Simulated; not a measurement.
# Lu4S8Mg2, r2SCAN: a self-consistent calculation at fixed positions

Program: an electronic-structure code (development build), plane waves with its own PAW datasets. The cell is a slab in vacuum. It was generated, and needn't be a real material.

## Input

Lengths are in Å, energies in eV and positions fractional. Keys for the starting density, mixing and convergence are left out.

```yaml
crystal:
  lattice:
    - [7.609608, 0.0, 0.0]
    - [3.91587, 6.451374, 0.0]
    - [0.0, 0.0, 21.52907904]
  atoms:
    - { symbol: Lu, position: [0.893423, 0.003891, 0.58943952] }
    - { symbol: Lu, position: [0.931585, 0.480351, 0.59834896] }
    - { symbol: Lu, position: [0.403201, 0.947156, 0.60518516] }
    - { symbol: Lu, position: [0.701543, 0.806075, 0.46609433] }
    - { symbol: S, position: [0.598763, 0.585526, 0.53580637] }
    - { symbol: S, position: [0.919745, 0.423671, 0.39481485] }
    - { symbol: S, position: [0.099933, 0.610036, 0.53217291] }
    - { symbol: S, position: [0.070167, 0.110204, 0.53799619] }
    - { symbol: S, position: [0.557759, 0.133936, 0.53466042] }
    - { symbol: S, position: [0.888554, 0.926076, 0.39543129] }
    - { symbol: S, position: [0.432633, 0.40544, 0.41340297] }
    - { symbol: S, position: [0.394804, 0.964265, 0.40186245] }
    - { symbol: Mg, position: [0.125844, 0.067675, 0.42892665] }
    - { symbol: Mg, position: [0.409827, 0.461007, 0.49931441] }
kpoints:
  mp_grid: { grid: [3, 3, 1], shift: [0.5, 0.5, 0.0] }
magnetization:
  spin_polarized: false
scf:
  occupations: { method: fermi_dirac, width: 0.0633 }
  lower_state_search: "off"
hamiltonian:
  pseudopotentials: { kind: paw }
  xc: r2scan
efield:
  axis: 3
  dipole_correction: true
  amplitude: -0.094
basis:
  ecutwfc: 500
```

## Result

- Free energy: -70079.0087 eV per cell, -5005.6435 eV per atom (its zero depends on the PAW datasets)
- Energy extrapolated to zero smearing: -70078.9228 eV per cell
- Valence electrons: 168
- k-points at the start of the run: 5
- Spin: not polarised

Electrons near each atom are the smooth valence density's integral over a sphere (radii in Å: Lu 1.40, S 1.32, Mg 1.40). The spheres may overlap, only waves up to 11 Å⁻¹ are summed, and the values aren't ionic charges.

| Atom | Electrons |
|---|---|
| Lu 1 | 23.09 |
| Lu 2 | 22.85 |
| Lu 3 | 22.71 |
| Lu 4 | 23.01 |
| S 5 | 5.51 |
| S 6 | 5.03 |
| S 7 | 5.53 |
| S 8 | 5.73 |
| S 9 | 5.56 |
| S 10 | 5.10 |
| S 11 | 5.24 |
| S 12 | 5.58 |
| Mg 13 | 9.82 |
| Mg 14 | 10.39 |

Long-wave Fourier components of the smooth valence density, as its integral over the cell times exp(-iG·r), in electrons:

| h k l | d, Å | Re | Im |
|---|---|---|---|
| 0 0 1 | 21.529 | -146 | 24.4 |
| 0 0 2 | 10.764 | 89.3 | -38.2 |
| 0 0 3 | 7.176 | -22.1 | 35.9 |
| 1 1 0 | 6.604 | -28.1 | -16.1 |
| 1 0 0 | 6.505 | 11.1 | 20.9 |
| 0 1 0 | 6.451 | 28.4 | 16.3 |
| 1 1 1 | 6.314 | 31.5 | 6.21 |
| 1 1 -1 | 6.314 | 16.0 | 16.1 |
| 1 0 1 | 6.227 | -10.2 | -11.1 |
| 1 0 -1 | 6.227 | -5.04 | -27.8 |
| 0 1 1 | 6.180 | -23.4 | -9.24 |
| 0 1 -1 | 6.180 | -22.9 | -21.6 |
| 1 1 2 | 5.629 | -23.7 | 6.80 |
| 1 1 -2 | 5.629 | -2.00 | -4.63 |

This state isn't known to be the ground state.
